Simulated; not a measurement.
# Au4P6, r2SCAN: a self-consistent calculation at fixed positions

Program: an electronic-structure code (development build), plane waves with its own PAW datasets. The cell is strained, with displaced atoms. It was generated, and needn't be a real material.

## Input

Lengths are in Å, energies in eV and positions fractional. Keys for the starting density, mixing and convergence are left out.

```yaml
crystal:
  lattice:
    - [5.724383, 0.076925, -0.063815]
    - [2.767469, -7.197013, 0.101479]
    - [1.487983, 0.101293, -4.436479]
  atoms:
    - { symbol: Au, position: [0.153511, 0.763992, 0.982967] }
    - { symbol: Au, position: [0.944164, 0.205736, 0.971158] }
    - { symbol: Au, position: [0.501793, 0.488056, 0.506688] }
    - { symbol: Au, position: [0.018514, 0.50573, 0.497898] }
    - { symbol: P, position: [0.684861, 0.015829, 0.509405] }
    - { symbol: P, position: [0.338899, 0.017653, 0.46002] }
    - { symbol: P, position: [0.577049, 0.25401, 0.814198] }
    - { symbol: P, position: [0.192932, 0.261691, 0.16777] }
    - { symbol: P, position: [0.413545, 0.766824, 0.215471] }
    - { symbol: P, position: [0.76664, 0.766935, 0.812669] }
kpoints:
  mp_grid: { grid: [4, 3, 4], shift: [0.0, 0.5, 0.0] }
magnetization:
  spin_polarized: false
scf:
  occupations: { method: fermi_dirac }
  lower_state_search: "off"
hamiltonian:
  pseudopotentials: { kind: paw }
  xc: r2scan
basis:
  ecutwfc: 500
```

## Result

- Free energy: -57208.8066 eV per cell, -5720.8807 eV per atom (its zero depends on the PAW datasets)
- Energy extrapolated to zero smearing: -57208.7941 eV per cell
- Valence electrons: 106
- k-points at the start of the run: 26
- Spin: not polarised

Electrons near each atom are the smooth valence density's integral over a sphere (radii in Å: Au 1.40, P 1.39). The spheres may overlap, only waves up to 11 Å⁻¹ are summed, and the values aren't ionic charges.

| Atom | Electrons |
|---|---|
| Au 1 | 18.08 |
| Au 2 | 18.20 |
| Au 3 | 18.07 |
| Au 4 | 18.11 |
| P 5 | 4.89 |
| P 6 | 4.96 |
| P 7 | 5.12 |
| P 8 | 5.38 |
| P 9 | 5.27 |
| P 10 | 4.79 |

Long-wave Fourier components of the smooth valence density, as the integral over the cell of the density times exp(-iG·r), in electrons:

| h k l | d, Å | Re | Im |
|---|---|---|---|
| 0 1 0 | 7.230 | -19.6 | -0.96 |
| 1 0 0 | 5.086 | 16.3 | -8.96 |
| 1 1 0 | 5.042 | 16.5 | -1.33 |
| 0 0 1 | 4.417 | -1.76 | 4.15 |
| 1 0 1 | 4.039 | 15.4 | -3.47 |
| 1 1 1 | 3.945 | 16.2 | -3.78 |
| 0 1 -1 | 3.832 | 26.7 | 0.98 |
| 0 1 1 | 3.710 | 28.6 | 1.00 |
| 1 -1 0 | 3.622 | -11.4 | 5.42 |
| 0 2 0 | 3.615 | -2.64 | -3.20 |
| 1 2 0 | 3.574 | -13.0 | -2.44 |
| 1 -1 1 | 3.218 | -5.50 | 4.76 |
| 1 2 1 | 3.079 | -5.25 | 2.31 |
| 1 1 -1 | 2.925 | 19.8 | -9.19 |

This state isn't known to be the ground state.
